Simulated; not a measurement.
# Ir10P5, r2SCAN: a self-consistent calculation at fixed positions

Program: an electronic-structure code (development build), plane waves with its own PAW datasets. The cell is a slab in vacuum. It was generated, and needn't be a real material.

## Input

Lengths are in Å, energies in eV and positions fractional. Keys for the starting density, mixing and convergence are left out.

```yaml
crystal:
  lattice:
    - [3.982001, 0.0, 0.0]
    - [-1.965603, 3.3656, 0.0]
    - [0.0, 0.0, 31.45076957]
  atoms:
    - { symbol: Ir, position: [0.528559, 0.500772, 0.32132799] }
    - { symbol: Ir, position: [0.290036, 0.907605, 0.42065177] }
    - { symbol: Ir, position: [0.009405, 0.252727, 0.52472657] }
    - { symbol: Ir, position: [0.764285, 0.707231, 0.63175994] }
    - { symbol: Ir, position: [0.507986, 0.051281, 0.72973634] }
    - { symbol: Ir, position: [0.188164, 0.834391, 0.27026366] }
    - { symbol: Ir, position: [0.93767, 0.237345, 0.3707383] }
    - { symbol: Ir, position: [0.652867, 0.603988, 0.47428928] }
    - { symbol: Ir, position: [0.410576, 0.013908, 0.57709622] }
    - { symbol: Ir, position: [0.115318, 0.352629, 0.6788326] }
    - { symbol: P, position: [0.870202, 0.202906, 0.29407757] }
    - { symbol: P, position: [0.615034, 0.583154, 0.39224821] }
    - { symbol: P, position: [0.368838, 0.94199, 0.49582442] }
    - { symbol: P, position: [0.048423, 0.336057, 0.60465099] }
    - { symbol: P, position: [0.813867, 0.721328, 0.70332249] }
kpoints:
  mp_grid: { grid: [5, 5, 1], shift: [0.0, 0.5, 0.0] }
magnetization:
  spin_polarized: false
scf:
  occupations: { method: fermi_dirac }
  lower_state_search: "off"
hamiltonian:
  pseudopotentials: { kind: paw }
  xc: r2scan
efield:
  axis: 3
  dipole_correction: true
basis:
  ecutwfc: 500
```

## Result

- Free energy: -123284.8942 eV per cell, -8218.9929 eV per atom (its zero depends on the PAW datasets)
- Energy extrapolated to zero smearing: -123284.8004 eV per cell
- Valence electrons: 195
- k-points at the start of the run: 13
- Spin: not polarised

Electrons near each atom are the smooth valence density's integral over a sphere (radii in Å: Ir 1.40, P 1.39). The spheres may overlap, only waves up to 11 Å⁻¹ are summed, and the values aren't ionic charges.

| Atom | Electrons |
|---|---|
| Ir 1 | 16.43 |
| Ir 2 | 16.31 |
| Ir 3 | 16.26 |
| Ir 4 | 16.46 |
| Ir 5 | 16.03 |
| Ir 6 | 16.07 |
| Ir 7 | 16.46 |
| Ir 8 | 16.36 |
| Ir 9 | 16.22 |
| Ir 10 | 16.45 |
| P 11 | 5.49 |
| P 12 | 5.79 |
| P 13 | 5.69 |
| P 14 | 5.63 |
| P 15 | 5.69 |

Long-wave Fourier components of the smooth valence density, as its integral over the cell times exp(-iG·r), in electrons:

| h k l | d, Å | Re | Im |
|---|---|---|---|
| 0 0 1 | 31.451 | -121 | -0.35 |
| 0 0 2 | 15.725 | -6.26 | 0.68 |
| 0 0 3 | 10.484 | 43.0 | -1.05 |
| 0 0 4 | 7.863 | 2.87 | 1.23 |
| 0 0 5 | 6.290 | -25.8 | -0.58 |
| 0 0 6 | 5.242 | -0.49 | -0.90 |
| 0 0 7 | 4.493 | 14.5 | 2.03 |
| 0 0 8 | 3.931 | 6.40 | -1.62 |
| 0 0 9 | 3.494 | -19.4 | -0.13 |
| 1 0 0 | 3.438 | -4.40 | -5.19 |
| 1 0 1 | 3.418 | -6.60 | -3.70 |
| 1 0 -1 | 3.418 | 8.29 | 2.67 |
| 1 -1 0 | 3.416 | -4.26 | -0.97 |
| 1 -1 1 | 3.396 | -11.3 | -6.25 |

This state isn't known to be the ground state.
